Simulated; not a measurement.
# HfHF3, LDA: a self-consistent calculation at fixed positions

Program: an electronic-structure code (development build), plane waves with its own PAW datasets. The system is an isolated atom, molecule or cluster in a periodic box.

## Input

Lengths are in Å, energies in eV and positions fractional. Keys for the starting density, mixing and convergence are left out.

```yaml
crystal:
  lattice:
    - [12.360337, 0.0, 0.0]
    - [0.0, 12.360337, 0.0]
    - [0.0, 0.0, 12.360337]
  atoms:
    - { symbol: Hf, position: [0.5, 0.5, 0.5] }
    - { symbol: H, position: [0.596467253, 0.596467253, 0.596467253] }
    - { symbol: F, position: [0.607286156, 0.392713844, 0.392713844] }
    - { symbol: F, position: [0.392713844, 0.607286156, 0.392713844] }
    - { symbol: F, position: [0.392713844, 0.392713844, 0.607286156] }
kpoints:
  mp_grid: { grid: [1, 1, 1], shift: [0.0, 0.0, 0.0] }
magnetization:
  spin_polarized: false
scf:
  occupations: { method: gaussian, width: 0.1772 }
  lower_state_search: "off"
hamiltonian:
  pseudopotentials: { kind: paw }
  xc: lda
basis:
  ecutwfc: 420
```

## Result

- Free energy: -17871.8901 eV per cell, -3574.3780 eV per atom (its zero depends on the PAW datasets)
- Energy extrapolated to zero smearing: -17871.8901 eV per cell
- Valence electrons: 48
- k-points at the start of the run: 1
- Spin: not polarised

Electrons near each atom are the smooth valence density's integral over a sphere (radii in Å: Hf 1.40, H 0.66, F 0.96). The spheres may overlap, only waves up to 11 Å⁻¹ are summed, and the values aren't ionic charges.

| Atom | Electrons |
|---|---|
| Hf 1 | 23.38 |
| H 2 | 0.57 |
| F 3 | 6.55 |
| F 4 | 6.55 |
| F 5 | 6.55 |

Long-wave Fourier components of the smooth valence density, as its integral over the cell times exp(-iG·r), in electrons:

| h k l | d, Å | Re | Im |
|---|---|---|---|
| 0 0 1 | 12.360 | -42.0 | -3.86 |
| 0 1 0 | 12.360 | -42.0 | -3.86 |
| 1 0 0 | 12.360 | -42.0 | -3.86 |
| 0 1 1 | 8.740 | 39.6 | 5.87 |
| 0 1 -1 | 8.740 | 34.9 | 0.00 |
| 1 0 1 | 8.740 | 39.6 | 5.87 |
| 1 0 -1 | 8.740 | 34.9 | 0.00 |
| 1 1 0 | 8.740 | 39.6 | 5.87 |
| 1 -1 0 | 8.740 | 34.9 | 0.00 |
| 1 1 1 | 7.136 | -39.0 | -12.0 |
| 1 1 -1 | 7.136 | -31.7 | 3.04 |
| 1 -1 1 | 7.136 | -31.7 | 3.04 |
| 1 -1 -1 | 7.136 | -31.7 | -3.04 |
| 0 0 2 | 6.180 | 27.4 | 5.69 |

This state isn't known to be the ground state.
